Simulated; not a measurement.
# V3I6Be2Li2P2, PBE: a self-consistent calculation at fixed positions

Program: an electronic-structure code (development build), plane waves with its own PAW datasets. The cell is a stack of two films. It was generated, and needn't be a real material.

## Input

Lengths are in Å, energies in eV and positions fractional. Keys for the starting density, mixing and convergence are left out.

```yaml
crystal:
  lattice:
    - [6.344931, -0.103258, -0.060294]
    - [0.061856, -3.861861, 0.008347]
    - [-0.149365, -0.034516, 15.850747]
  atoms:
    - { symbol: V, position: [0.274897, 0.023548, 0.202981] }
    - { symbol: V, position: [0.270911, 0.55125, 0.455699] }
    - { symbol: V, position: [0.24143, 0.077272, 0.702772] }
    - { symbol: I, position: [0.523309, 0.524061, 0.119976] }
    - { symbol: I, position: [0.462937, 0.015825, 0.368894] }
    - { symbol: I, position: [0.48889, 0.538831, 0.629098] }
    - { symbol: I, position: [0.014532, 0.04659, 0.03931] }
    - { symbol: I, position: [0.020933, 0.540923, 0.28975] }
    - { symbol: I, position: [0.983267, 0.02093, 0.529918] }
    - { symbol: Be, position: [0.532333, 0.240393, 0.94541] }
    - { symbol: Be, position: [0.526232, 0.777097, 0.836676] }
    - { symbol: Li, position: [0.914912, 0.784211, 0.924541] }
    - { symbol: Li, position: [0.245469, 0.277264, 0.849157] }
    - { symbol: P, position: [0.353616, 0.768022, 0.929782] }
    - { symbol: P, position: [0.811041, 0.291628, 0.835969] }
kpoints:
  mp_grid: { grid: [3, 5, 2], shift: [0.5, 0.0, 0.5] }
magnetization:
  spin_polarized: false
scf:
  occupations: { method: fermi_dirac }
  lower_state_search: "off"
hamiltonian:
  pseudopotentials: { kind: paw }
  xc: pbe
basis:
  ecutwfc: 420
```

## Result

- Free energy: -55917.0934 eV per cell, -3727.8062 eV per atom (its zero depends on the PAW datasets)
- Energy extrapolated to zero smearing: -55916.6909 eV per cell
- Valence electrons: 161
- k-points at the start of the run: 15
- Spin: not polarised

Electrons near each atom are the smooth valence density's integral over a sphere (radii in Å: V 1.40, I 1.40, Be 1.31, Li 1.40, P 1.39). The spheres may overlap, only waves up to 11 Å⁻¹ are summed, and the values aren't ionic charges.

| Atom | Electrons |
|---|---|
| V 1 | 11.76 |
| V 2 | 11.85 |
| V 3 | 11.69 |
| I 4 | 15.08 |
| I 5 | 15.17 |
| I 6 | 15.09 |
| I 7 | 15.17 |
| I 8 | 15.09 |
| I 9 | 15.08 |
| Be 10 | 1.70 |
| Be 11 | 2.02 |
| Li 12 | 3.27 |
| Li 13 | 3.04 |
| P 14 | 4.79 |
| P 15 | 4.24 |

Long-wave Fourier components of the smooth valence density, as its integral over the cell times exp(-iG·r), in electrons:

| h k l | d, Å | Re | Im |
|---|---|---|---|
| 0 0 1 | 15.848 | -13.2 | -19.9 |
| 0 0 2 | 7.924 | 5.74 | -13.8 |
| 1 0 0 | 6.342 | -3.79 | -38.4 |
| 1 0 -1 | 5.927 | 11.1 | 15.1 |
| 1 0 1 | 5.849 | -1.57 | 9.24 |
| 0 0 3 | 5.283 | 7.97 | -2.21 |
| 1 0 -2 | 4.998 | 13.4 | 0.87 |
| 1 0 2 | 4.906 | 11.3 | 17.1 |
| 1 0 -3 | 4.098 | 3.61 | -17.1 |
| 1 0 3 | 4.021 | -8.06 | 13.4 |
| 0 0 4 | 3.962 | -7.52 | -3.07 |
| 0 1 0 | 3.860 | 9.06 | -1.14 |
| 0 1 1 | 3.755 | 8.58 | -0.34 |
| 0 1 -1 | 3.747 | -2.88 | -5.74 |

This state isn't known to be the ground state.
